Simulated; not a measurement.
# Pd3S4Be2, a composed functional: a self-consistent calculation at fixed positions

Program: an electronic-structure code (development build), plane waves with its own PAW datasets. The cell is a known structure type with other elements put in, at an estimated volume. It was generated, and needn't be a real material.

## Input

Lengths are in Å, energies in eV and positions fractional. Keys for the starting density, mixing and convergence are left out.

```yaml
crystal:
  lattice:
    - [-4.6591899, 0.0, 2.74145709]
    - [4.6591899, 0.0, 2.74145709]
    - [0.0, 5.83471319, 2.74145709]
  atoms:
    - { symbol: Pd, position: [0.0, 0.0, 0.0] }
    - { symbol: S, position: [0.719, 0.049, 0.232] }
    - { symbol: S, position: [0.281, 0.951, 0.768] }
    - { symbol: S, position: [0.951, 0.281, 0.768] }
    - { symbol: S, position: [0.049, 0.719, 0.232] }
    - { symbol: Pd, position: [0.0, 0.5, 0.0] }
    - { symbol: Pd, position: [0.5, 0.0, 0.0] }
    - { symbol: Be, position: [0.658, 0.658, 0.684] }
    - { symbol: Be, position: [0.342, 0.342, 0.316] }
kpoints:
  mp_grid: { grid: [4, 4, 3], shift: [0.0, 0.0, 0.5] }
magnetization:
  spin_polarized: false
scf:
  occupations: { method: fermi_dirac }
  lower_state_search: "off"
hamiltonian:
  pseudopotentials: { kind: paw }
  xc:
    exchange: { pbe: { weight: 1.0, kappa: 0.69, mu: 0.1557 } }
    correlation: lyp
basis:
  ecutwfc: 420
```

## Result

- Free energy: -24485.0928 eV per cell, -2720.5659 eV per atom (its zero depends on the PAW datasets)
- Energy extrapolated to zero smearing: -24485.0293 eV per cell
- Valence electrons: 82
- k-points at the start of the run: 17
- Spin: not polarised

Electrons near each atom are the smooth valence density's integral over a sphere (radii in Å: Pd 1.40, S 1.32, Be 1.31). The spheres may overlap, only waves up to 11 Å⁻¹ are summed, and the values aren't ionic charges.

| Atom | Electrons |
|---|---|
| Pd 1 | 18.89 |
| S 2 | 6.30 |
| S 3 | 6.30 |
| S 4 | 6.30 |
| S 5 | 6.30 |
| Pd 6 | 18.66 |
| Pd 7 | 18.66 |
| Be 8 | 1.03 |
| Be 9 | 1.03 |

Long-wave Fourier components of the smooth valence density, as its integral over the cell times exp(-iG·r), in electrons:

| h k l | d, Å | Re | Im |
|---|---|---|---|
| 0 0 1 | 5.835 | 48.4 | 0.00 |
| 1 -1 0 | 4.659 | -21.0 | 0.00 |
| 0 1 0 | 4.380 | 19.6 | 0.00 |
| 0 1 1 | 4.380 | 19.6 | 0.00 |
| 1 0 0 | 4.380 | 19.6 | 0.00 |
| 1 0 1 | 4.380 | 19.6 | 0.00 |
| 1 -1 1 | 3.641 | -14.4 | 0.00 |
| 1 -1 -1 | 3.641 | -14.4 | 0.00 |
| 0 1 2 | 3.003 | 9.20 | 0.00 |
| 0 1 -1 | 3.003 | 9.21 | 0.00 |
| 1 0 2 | 3.003 | 9.20 | 0.00 |
| 1 0 -1 | 3.003 | 9.21 | 0.00 |
| 0 0 2 | 2.917 | 24.0 | 0.00 |
| 1 1 1 | 2.741 | -1.35 | 0.00 |

This state isn't known to be the ground state.
